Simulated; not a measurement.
# RbAl, r2SCAN: a self-consistent calculation at fixed positions

Program: an electronic-structure code (development build), plane waves with its own PAW datasets. The cell is a known structure type with other elements put in, at an estimated volume. It was generated, and needn't be a real material.

## Input

Lengths are in Å, energies in eV and positions fractional. Keys for the starting density, mixing and convergence are left out.

```yaml
crystal:
  lattice:
    - [3.643942, 0.0, 0.0]
    - [0.0, 3.643942, 0.0]
    - [0.0, 0.0, 5.213099]
  atoms:
    - { symbol: Rb, position: [0.0, 0.0, 0.0] }
    - { symbol: Al, position: [0.5, 0.5, 0.5] }
kpoints:
  mp_grid: { grid: [5, 5, 4], shift: [0.0, 0.0, 0.5] }
magnetization:
  spin_polarized: false
scf:
  occupations: { method: cold, width: 0.0524 }
  lower_state_search: "off"
hamiltonian:
  pseudopotentials: { kind: paw }
  xc: r2scan
basis:
  ecutwfc: 500
```

## Result

- Free energy: -3817.0906 eV per cell, -1908.5453 eV per atom (its zero depends on the PAW datasets)
- Energy extrapolated to zero smearing: -3817.0899 eV per cell
- Valence electrons: 12
- k-points at the start of the run: 12
- Spin: not polarised

Electrons near each atom are the smooth valence density's integral over a sphere (radii in Å: Rb 1.40, Al 1.40). The spheres may overlap, only waves up to 11 Å⁻¹ are summed, and the values aren't ionic charges.

| Atom | Electrons |
|---|---|
| Rb 1 | 7.50 |
| Al 2 | 1.66 |

Long-wave Fourier components of the smooth valence density, as its integral over the cell times exp(-iG·r), in electrons:

| h k l | d, Å | Re | Im |
|---|---|---|---|
| 0 0 1 | 5.213 | 4.78 | 0.00 |
| 0 1 0 | 3.644 | 4.28 | 0.00 |
| 1 0 0 | 3.644 | 4.28 | 0.00 |
| 0 1 1 | 2.987 | 4.52 | 0.00 |
| 0 1 -1 | 2.987 | 4.52 | 0.00 |
| 1 0 1 | 2.987 | 4.52 | 0.00 |
| 1 0 -1 | 2.987 | 4.52 | 0.00 |
| 0 0 2 | 2.607 | 3.57 | 0.00 |
| 1 1 0 | 2.577 | 3.44 | 0.00 |
| 1 -1 0 | 2.577 | 3.44 | 0.00 |
| 1 1 1 | 2.310 | 2.73 | 0.00 |
| 1 1 -1 | 2.310 | 2.73 | 0.00 |
| 1 -1 1 | 2.310 | 2.73 | 0.00 |
| 1 -1 -1 | 2.310 | 2.73 | 0.00 |

This state isn't known to be the ground state.
